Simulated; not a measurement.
# O8As2Sc2, r2SCAN: a self-consistent calculation at fixed positions

Program: an electronic-structure code (development build), plane waves with its own PAW datasets. The cell is a known structure type with other elements put in, then strained and with its atoms displaced. It was generated, and needn't be a real material.

## Input

Lengths are in Å, energies in eV and positions fractional. Keys for the starting density, mixing and convergence are left out.

```yaml
crystal:
  lattice:
    - [-3.273477, 3.277373, 2.863612]
    - [3.256822, -3.288557, 2.857401]
    - [3.28882, 3.3039, -2.876305]
  atoms:
    - { symbol: O, position: [0.544188, 0.344821, 0.194796] }
    - { symbol: O, position: [0.099982, 0.40239, 0.312422] }
    - { symbol: O, position: [0.151351, 0.347642, 0.805995] }
    - { symbol: O, position: [0.097614, 0.787378, 0.690369] }
    - { symbol: O, position: [0.205771, 0.905393, 0.312009] }
    - { symbol: O, position: [0.655474, 0.463189, 0.806727] }
    - { symbol: O, position: [0.60487, 0.906083, 0.691785] }
    - { symbol: O, position: [0.655109, 0.840275, 0.191009] }
    - { symbol: As, position: [0.508699, 0.506172, 0.008331] }
    - { symbol: As, position: [0.241108, 0.746319, 0.494672] }
    - { symbol: Sc, position: [0.998059, 0.001493, 0.001523] }
    - { symbol: Sc, position: [0.747183, 0.246469, 0.504898] }
kpoints:
  mp_grid: { grid: [4, 4, 4], shift: [0.0, 0.0, 0.5] }
magnetization:
  spin_polarized: false
scf:
  occupations: { method: methfessel_paxton, width: 0.0417 }
  lower_state_search: "off"
hamiltonian:
  pseudopotentials: { kind: paw }
  xc: r2scan
basis:
  ecutwfc: 500
```

## Result

- Free energy: -18562.6063 eV per cell, -1546.8839 eV per atom (its zero depends on the PAW datasets)
- Energy extrapolated to zero smearing: -18562.6063 eV per cell
- Valence electrons: 100
- k-points at the start of the run: 32
- Spin: not polarised

Electrons near each atom are the smooth valence density's integral over a sphere (radii in Å: O 0.95, As 1.40, Sc 1.40). The spheres may overlap, only waves up to 11 Å⁻¹ are summed, and the values aren't ionic charges.

| Atom | Electrons |
|---|---|
| O 1 | 6.06 |
| O 2 | 6.11 |
| O 3 | 6.00 |
| O 4 | 6.13 |
| O 5 | 6.11 |
| O 6 | 6.07 |
| O 7 | 5.99 |
| O 8 | 6.20 |
| As 9 | 19.54 |
| As 10 | 19.53 |
| Sc 11 | 9.80 |
| Sc 12 | 9.81 |

Long-wave Fourier components of the smooth valence density, as the integral over the cell of the density times exp(-iG·r), in electrons:

| h k l | d, Å | Re | Im |
|---|---|---|---|
| 0 0 1 | 4.652 | -0.50 | -0.71 |
| 1 -1 0 | 4.630 | 0.41 | -0.40 |
| 0 1 -1 | 4.326 | -6.85 | -6.33 |
| 1 0 -1 | 4.320 | -6.36 | 6.74 |
| 1 0 0 | 4.309 | -5.35 | -5.16 |
| 0 1 0 | 4.295 | -6.55 | 6.74 |
| 1 -1 1 | 3.291 | 38.1 | -0.48 |
| 1 -1 -1 | 3.273 | 38.7 | 1.15 |
| 1 1 -1 | 2.861 | 0.13 | -1.21 |
| 0 1 -2 | 2.625 | -8.21 | 8.81 |
| 1 0 -2 | 2.619 | -10.1 | -9.95 |
| 1 0 1 | 2.612 | -10.1 | 10.4 |
| 1 -2 1 | 2.612 | -8.54 | -8.96 |
| 2 -1 0 | 2.610 | -9.80 | 10.1 |

This state isn't known to be the ground state.
